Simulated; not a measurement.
# RbCoO3, PBE0: a self-consistent calculation at fixed positions

Program: an electronic-structure code (development build), plane waves with its own PAW datasets. The cell is a known structure type with other elements put in, at an estimated volume. It was generated, and needn't be a real material.

## Input

Lengths are in Å, energies in eV and positions fractional. Keys for the starting density, mixing and convergence are left out.

```yaml
crystal:
  lattice:
    - [4.10287374, 0.0, 0.0]
    - [0.0, 4.10287374, 0.0]
    - [0.0, 0.0, 4.12688338]
  atoms:
    - { symbol: Rb, position: [0.0, 0.0, 0.0] }
    - { symbol: Co, position: [0.5, 0.5, 0.5021] }
    - { symbol: O, position: [0.5, 0.5, 0.9847] }
    - { symbol: O, position: [0.5, 0.0, 0.513] }
    - { symbol: O, position: [0.0, 0.5, 0.513] }
kpoints:
  mp_grid: { grid: [3, 3, 3], shift: [0, 0, 0] }
magnetization:
  spin_polarized: false
scf:
  occupations: { method: fermi_dirac }
hamiltonian:
  pseudopotentials: { kind: paw }
  xc: pbe0
basis:
  ecutwfc: 420
```

## Result

The hybrid ran on the mesh above. Its free energy and density were then corrected to a 5×5×4 mesh, by adding the change that a PBE run showed between the two meshes.

- Free energy: -10087.7880 eV per cell, -2017.5576 eV per atom (its zero depends on the PAW datasets)
- Valence electrons: 44
- k-points at the start of the run: 6
- Spin: not polarised

Electrons near each atom are the smooth valence density's integral over a sphere (radii in Å: Rb 1.40, Co 1.39, O 0.95). The spheres may overlap, only waves up to 11 Å⁻¹ are summed, and the values aren't ionic charges.

| Atom | Electrons |
|---|---|
| Rb 1 | 7.52 |
| Co 2 | 16.49 |
| O 3 | 5.45 |
| O 4 | 5.44 |
| O 5 | 5.44 |

Long-wave Fourier components of the smooth valence density, as its integral over the cell times exp(-iG·r), in electrons:

| h k l | d, Å | Re | Im |
|---|---|---|---|
| 0 0 1 | 4.127 | -13.2 | 1.53 |
| 0 1 0 | 4.103 | -13.3 | 0.00 |
| 1 0 0 | 4.103 | -13.3 | 0.00 |
| 0 1 1 | 2.910 | 11.8 | -0.59 |
| 0 1 -1 | 2.910 | 11.8 | 0.59 |
| 1 0 1 | 2.910 | 11.8 | -0.59 |
| 1 0 -1 | 2.910 | 11.8 | 0.59 |
| 1 1 0 | 2.901 | 11.7 | 0.00 |
| 1 -1 0 | 2.901 | 11.7 | 0.00 |
| 1 1 1 | 2.373 | 2.84 | -0.09 |
| 1 1 -1 | 2.373 | 2.84 | 0.09 |
| 1 -1 1 | 2.373 | 2.84 | -0.09 |
| 1 -1 -1 | 2.373 | 2.84 | 0.09 |
| 0 0 2 | 2.063 | 20.5 | -0.64 |

This state isn't known to be the ground state.
